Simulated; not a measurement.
# Ru3LuB2, r2SCAN: a self-consistent calculation at fixed positions

Program: an electronic-structure code (development build), plane waves with its own PAW datasets. The cell is strained, with displaced atoms. It was generated, and needn't be a real material.

## Input

Lengths are in Å, energies in eV and positions fractional. Keys for the starting density, mixing and convergence are left out.

```yaml
crystal:
  lattice:
    - [2.66705, 4.630746, -0.006371]
    - [-2.70581, 4.653124, 0.018773]
    - [-0.013943, 0.00397, 3.005119]
  atoms:
    - { symbol: Ru, position: [0.496234, 0.542853, 0.492061] }
    - { symbol: Ru, position: [0.476823, 0.027744, 0.550954] }
    - { symbol: Ru, position: [0.974998, 0.529556, 0.518025] }
    - { symbol: Lu, position: [0.000105, 0.01051, 0.979186] }
    - { symbol: B, position: [0.283896, 0.368988, 0.990685] }
    - { symbol: B, position: [0.674471, 0.666457, 0.960231] }
kpoints:
  mp_grid: { grid: [4, 4, 6], shift: [0.0, 0.5, 0.5] }
magnetization:
  spin_polarized: false
scf:
  occupations: { method: fermi_dirac, width: 0.0188 }
  lower_state_search: "off"
hamiltonian:
  pseudopotentials: { kind: paw }
  xc: r2scan
basis:
  ecutwfc: 500
```

## Result

- Free energy: -32730.8451 eV per cell, -5455.1408 eV per atom (its zero depends on the PAW datasets)
- Energy extrapolated to zero smearing: -32730.8416 eV per cell
- Valence electrons: 79
- k-points at the start of the run: 48
- Spin: not polarised

Electrons near each atom are the smooth valence density's integral over a sphere (radii in Å: Ru 1.40, Lu 1.40, B 1.15). The spheres may overlap, only waves up to 11 Å⁻¹ are summed, and the values aren't ionic charges.

| Atom | Electrons |
|---|---|
| Ru 1 | 15.71 |
| Ru 2 | 15.64 |
| Ru 3 | 15.97 |
| Lu 4 | 22.99 |
| B 5 | 3.23 |
| B 6 | 3.62 |

Long-wave Fourier components of the smooth valence density, as its integral over the cell times exp(-iG·r), in electrons:

| h k l | d, Å | Re | Im |
|---|---|---|---|
| 0 1 0 | 4.667 | 5.96 | 2.49 |
| 1 1 0 | 4.642 | 5.23 | -3.85 |
| 1 0 0 | 4.633 | 6.59 | -0.36 |
| 0 0 1 | 3.005 | -8.70 | 6.45 |
| 1 2 0 | 2.691 | 10.5 | 1.96 |
| 1 -1 0 | 2.686 | 9.90 | -1.65 |
| 2 1 0 | 2.672 | 9.56 | 1.09 |
| 0 1 1 | 2.537 | 22.5 | 0.61 |
| 1 0 -1 | 2.529 | 22.2 | -0.72 |
| 1 1 1 | 2.526 | 22.0 | -1.57 |
| 1 1 -1 | 2.520 | 21.8 | 2.57 |
| 0 1 -1 | 2.516 | 21.7 | -6.96 |
| 1 0 1 | 2.514 | 22.2 | 0.59 |
| 0 2 0 | 2.333 | 33.6 | -10.7 |

This state isn't known to be the ground state.
